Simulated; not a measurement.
# K2GeNaF6, B3LYP: a self-consistent calculation at fixed positions

Program: an electronic-structure code (development build), plane waves with its own PAW datasets. The cell is a known structure type with other elements put in, at an estimated volume. It was generated, and needn't be a real material.

## Input

Lengths are in Å, energies in eV and positions fractional. Keys for the starting density, mixing and convergence are left out.

```yaml
crystal:
  lattice:
    - [0.0, 4.30653, 4.30653]
    - [4.30653, 0.0, 4.30653]
    - [4.30653, 4.30653, 0.0]
  atoms:
    - { symbol: K, position: [0.25, 0.25, 0.25] }
    - { symbol: K, position: [0.75, 0.75, 0.75] }
    - { symbol: Ge, position: [0.0, 0.0, 0.0] }
    - { symbol: Na, position: [0.5, 0.5, 0.5] }
    - { symbol: F, position: [0.771, 0.229, 0.229] }
    - { symbol: F, position: [0.229, 0.771, 0.229] }
    - { symbol: F, position: [0.229, 0.771, 0.771] }
    - { symbol: F, position: [0.771, 0.229, 0.771] }
    - { symbol: F, position: [0.229, 0.229, 0.771] }
    - { symbol: F, position: [0.771, 0.771, 0.229] }
kpoints:
  mp_grid: { grid: [2, 2, 2], shift: [0, 0, 0] }
magnetization:
  spin_polarized: false
scf:
  occupations: { method: fermi_dirac }
hamiltonian:
  pseudopotentials: { kind: paw }
  xc: b3lyp
basis:
  ecutwfc: 420
```

## Result

The hybrid ran on the mesh above. Its free energy and density were then corrected to a 4×4×4 mesh, by adding the change that a BLYP run showed between the two meshes.

- Free energy: -13756.1620 eV per cell, -1375.6162 eV per atom (its zero depends on the PAW datasets)
- Valence electrons: 83
- k-points at the start of the run: 3
- Spin: not polarised

Electrons near each atom are the smooth valence density's integral over a sphere (radii in Å: K 1.40, Ge 1.40, Na 1.40, F 0.96). The spheres may overlap, only waves up to 11 Å⁻¹ are summed, and the values aren't ionic charges.

| Atom | Electrons |
|---|---|
| K 1 | 7.83 |
| K 2 | 7.83 |
| Ge 3 | 13.47 |
| Na 4 | 8.32 |
| F 5 | 6.73 |
| F 6 | 6.73 |
| F 7 | 6.73 |
| F 8 | 6.73 |
| F 9 | 6.73 |
| F 10 | 6.73 |

Long-wave Fourier components of the smooth valence density, as its integral over the cell times exp(-iG·r), in electrons:

| h k l | d, Å | Re | Im |
|---|---|---|---|
| 0 0 1 | 4.973 | 8.98 | 0.00 |
| 0 1 0 | 4.973 | 8.98 | 0.00 |
| 1 0 0 | 4.973 | 8.98 | 0.00 |
| 1 1 1 | 4.973 | 8.98 | 0.00 |
| 0 1 1 | 4.306 | 18.7 | 0.00 |
| 1 0 1 | 4.306 | 18.7 | 0.00 |
| 1 1 0 | 4.306 | 18.7 | 0.00 |
| 0 1 -1 | 3.045 | 16.1 | 0.00 |
| 1 0 -1 | 3.045 | 16.1 | 0.00 |
| 1 1 2 | 3.045 | 16.1 | 0.00 |
| 1 2 1 | 3.045 | 16.1 | 0.00 |
| 1 -1 0 | 3.045 | 16.1 | 0.00 |
| 2 1 1 | 3.045 | 16.1 | 0.00 |
| 0 1 2 | 2.597 | 1.25 | 0.00 |

This state isn't known to be the ground state.
